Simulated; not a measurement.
# In4Sb4, PBE: a self-consistent calculation at fixed positions

Program: an electronic-structure code (development build), plane waves with its own PAW datasets. The cell is strained, with displaced atoms. It was generated, and needn't be a real material.

## Input

Lengths are in Å, energies in eV and positions fractional. Keys for the starting density, mixing and convergence are left out.

```yaml
crystal:
  lattice:
    - [5.578286, 2.894116, -0.091747]
    - [-0.089264, 5.863665, 3.016563]
    - [-0.097252, -0.005561, 6.043715]
  atoms:
    - { symbol: In, position: [0.957416, 0.995692, 0.00858] }
    - { symbol: In, position: [0.998919, 0.991971, 0.502539] }
    - { symbol: In, position: [0.001034, 0.457287, 0.286148] }
    - { symbol: In, position: [0.986826, 0.553099, 0.749377] }
    - { symbol: Sb, position: [0.472707, 0.276731, 0.962209] }
    - { symbol: Sb, position: [0.492856, 0.268461, 0.465224] }
    - { symbol: Sb, position: [0.481397, 0.758841, 0.201887] }
    - { symbol: Sb, position: [0.490338, 0.771499, 0.733705] }
kpoints:
  mp_grid: { grid: [3, 4, 4], shift: [0.5, 0.0, 0.0] }
magnetization:
  spin_polarized: false
scf:
  occupations: { method: fermi_dirac }
  lower_state_search: "off"
hamiltonian:
  pseudopotentials: { kind: paw }
  xc: pbe
basis:
  ecutwfc: 420
```

## Result

- Free energy: -48327.1890 eV per cell, -6040.8986 eV per atom (its zero depends on the PAW datasets)
- Energy extrapolated to zero smearing: -48327.1249 eV per cell
- Valence electrons: 112
- k-points at the start of the run: 26
- Spin: not polarised

Electrons near each atom are the smooth valence density's integral over a sphere (radii in Å: In 1.40, Sb 1.40). The spheres may overlap, only waves up to 11 Å⁻¹ are summed, and the values aren't ionic charges.

| Atom | Electrons |
|---|---|
| In 1 | 11.48 |
| In 2 | 11.66 |
| In 3 | 11.56 |
| In 4 | 11.60 |
| Sb 5 | 13.19 |
| Sb 6 | 13.20 |
| Sb 7 | 13.17 |
| Sb 8 | 13.20 |

Long-wave Fourier components of the smooth valence density, as its integral over the cell times exp(-iG·r), in electrons:

| h k l | d, Å | Re | Im |
|---|---|---|---|
| 1 0 0 | 5.596 | -6.95 | -1.16 |
| 0 1 1 | 5.260 | -4.65 | 3.28 |
| 0 1 0 | 5.226 | -0.20 | 1.60 |
| 0 0 1 | 5.201 | -0.13 | 0.57 |
| 1 1 0 | 5.166 | 0.88 | 3.57 |
| 1 0 -1 | 4.408 | -3.67 | 1.63 |
| 1 1 1 | 4.286 | -3.30 | -1.69 |
| 1 -1 -1 | 3.498 | -2.61 | 4.24 |
| 1 0 1 | 3.403 | -4.79 | -0.04 |
| 1 1 -1 | 3.254 | 4.74 | 2.38 |
| 1 2 1 | 3.232 | 10.4 | 1.21 |
| 1 -1 0 | 3.168 | 1.92 | 0.79 |
| 2 1 0 | 3.128 | -1.00 | 4.00 |
| 0 2 1 | 3.035 | 3.91 | -1.19 |

This state isn't known to be the ground state.
